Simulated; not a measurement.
# Cu2Sc2O4, r2SCAN: a self-consistent calculation at fixed positions

Program: an electronic-structure code (development build), plane waves with its own PAW datasets. The cell matches entry 4000163 of the Crystallography Open Database, at 0.995 times its volume per atom.

## Input

Lengths are in Å, energies in eV and positions fractional. Keys for the starting density, mixing and convergence are left out.

```yaml
crystal:
  lattice:
    - [3.21308487, 0.0, 0.0]
    - [-1.60654243, 2.78261394, 0.0]
    - [0.0, 0.0, 11.38339799]
  atoms:
    - { symbol: Cu, position: [0.3333, 0.6667, 0.25] }
    - { symbol: Cu, position: [0.6666, 0.3333, 0.75] }
    - { symbol: Sc, position: [0.0, 0.0, 0.0] }
    - { symbol: Sc, position: [0.0, 0.0, 0.5] }
    - { symbol: O, position: [0.3333, 0.6667, 0.08955] }
    - { symbol: O, position: [0.6666, 0.3333, 0.58955] }
    - { symbol: O, position: [0.3333, 0.6667, 0.41045] }
    - { symbol: O, position: [0.6667, 0.3334, 0.91045] }
kpoints:
  mp_grid: { grid: [6, 6, 2], shift: [0.0, 0.0, 0.5] }
magnetization:
  spin_polarized: false
scf:
  occupations: { method: gaussian, width: 0.2192 }
hamiltonian:
  pseudopotentials: { kind: paw }
  xc: r2scan
basis:
  ecutwfc: 500
```

## Result

- Free energy: -19828.3624 eV per cell, -2478.5453 eV per atom (its zero depends on the PAW datasets)
- Energy extrapolated to zero smearing: -19828.3624 eV per cell
- Valence electrons: 84
- k-points at the start of the run: 36
- Spin: not polarised

Electrons near each atom are the smooth valence density's integral over a sphere (radii in Å: Cu 1.40, Sc 1.40, O 0.95). The spheres may overlap, only waves up to 11 Å⁻¹ are summed, and the values aren't ionic charges.

| Atom | Electrons |
|---|---|
| Cu 1 | 19.04 |
| Cu 2 | 19.04 |
| Sc 3 | 9.93 |
| Sc 4 | 9.93 |
| O 5 | 5.82 |
| O 6 | 5.82 |
| O 7 | 5.82 |
| O 8 | 5.82 |

Long-wave Fourier components of the smooth valence density, as its integral over the cell times exp(-iG·r), in electrons:

| h k l | d, Å | Re | Im |
|---|---|---|---|
| 0 0 2 | 5.692 | -7.16 | 0.00 |
| 0 0 4 | 2.846 | 29.6 | 0.00 |
| 0 1 0 | 2.783 | -10.9 | 0.00 |
| 1 0 0 | 2.783 | -10.9 | -0.01 |
| 1 -1 0 | 2.783 | -10.9 | -0.01 |
| 0 1 1 | 2.703 | 31.7 | 0.00 |
| 0 1 -1 | 2.703 | -31.7 | 0.00 |
| 1 0 1 | 2.703 | -31.7 | -0.01 |
| 1 0 -1 | 2.703 | 31.7 | 0.01 |
| 1 -1 1 | 2.703 | 31.7 | 0.01 |
| 1 -1 -1 | 2.703 | -31.7 | -0.01 |
| 0 1 2 | 2.500 | 20.5 | 0.00 |
| 0 1 -2 | 2.500 | 20.5 | 0.00 |
| 1 0 2 | 2.500 | 20.5 | 0.01 |

This state isn't known to be the ground state.
